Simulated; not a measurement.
# Sn4Ce2Li2, a composed functional: a self-consistent calculation at fixed positions

Program: an electronic-structure code (development build), plane waves with its own PAW datasets. The cell matches entry 1525059 of the Crystallography Open Database, at 0.976 times its volume per atom.

## Input

Lengths are in Å, energies in eV and positions fractional. Keys for the starting density, mixing and convergence are left out.

```yaml
crystal:
  lattice:
    - [2.20482238, 8.96214414, 0.0]
    - [2.20482238, -8.96214414, 0.0]
    - [0.0, 0.0, -4.48801639]
  atoms:
    - { symbol: Sn, position: [0.459, 0.541, 0.75] }
    - { symbol: Sn, position: [0.541, 0.459, 0.25] }
    - { symbol: Ce, position: [0.099, 0.901, 0.75] }
    - { symbol: Ce, position: [0.901, 0.099, 0.25] }
    - { symbol: Sn, position: [0.754, 0.246, 0.75] }
    - { symbol: Sn, position: [0.246, 0.754, 0.25] }
    - { symbol: Li, position: [0.316, 0.684, 0.75] }
    - { symbol: Li, position: [0.684, 0.316, 0.25] }
kpoints:
  mp_grid: { grid: [4, 4, 4], shift: [0.0, 0.0, 0.0] }
magnetization:
  spin_polarized: false
scf:
  occupations: { method: fermi_dirac, width: 0.0193 }
  lower_state_search: "off"
hamiltonian:
  pseudopotentials: { kind: paw }
  xc: { exchange: { pbe: 0.25, rpw86: 0.75 }, correlation: lyp }
basis:
  ecutwfc: 420
```

## Result

- Free energy: -37869.2092 eV per cell, -4733.6511 eV per atom (its zero depends on the PAW datasets)
- Energy extrapolated to zero smearing: -37869.1977 eV per cell
- Valence electrons: 86
- k-points at the start of the run: 21
- Spin: not polarised

Electrons near each atom are the smooth valence density's integral over a sphere (radii in Å: Sn 1.40, Ce 1.40, Li 1.40). The spheres may overlap, only waves up to 11 Å⁻¹ are summed, and the values aren't ionic charges.

| Atom | Electrons |
|---|---|
| Sn 1 | 12.57 |
| Sn 2 | 12.57 |
| Ce 3 | 9.33 |
| Ce 4 | 9.33 |
| Sn 5 | 12.48 |
| Sn 6 | 12.48 |
| Li 7 | 3.31 |
| Li 8 | 3.31 |

Long-wave Fourier components of the smooth valence density, as its integral over the cell times exp(-iG·r), in electrons:

| h k l | d, Å | Re | Im |
|---|---|---|---|
| 1 -1 0 | 8.962 | -0.32 | 0.00 |
| 2 -2 0 | 4.481 | 20.0 | 0.00 |
| 0 1 0 | 4.282 | -9.85 | 0.00 |
| 1 0 0 | 4.282 | -9.85 | 0.00 |
| 1 -1 1 | 4.013 | -1.56 | 0.00 |
| 1 -1 -1 | 4.013 | 1.56 | 0.00 |
| 1 -2 0 | 3.548 | -14.2 | 0.00 |
| 2 -1 0 | 3.548 | -14.2 | 0.00 |
| 2 -2 1 | 3.171 | -3.14 | 0.00 |
| 2 -2 -1 | 3.171 | 3.14 | 0.00 |
| 0 1 1 | 3.098 | 3.51 | 0.00 |
| 0 1 -1 | 3.098 | -3.51 | 0.00 |
| 1 0 1 | 3.098 | -3.51 | 0.00 |
| 1 0 -1 | 3.098 | 3.51 | 0.00 |

This state isn't known to be the ground state.
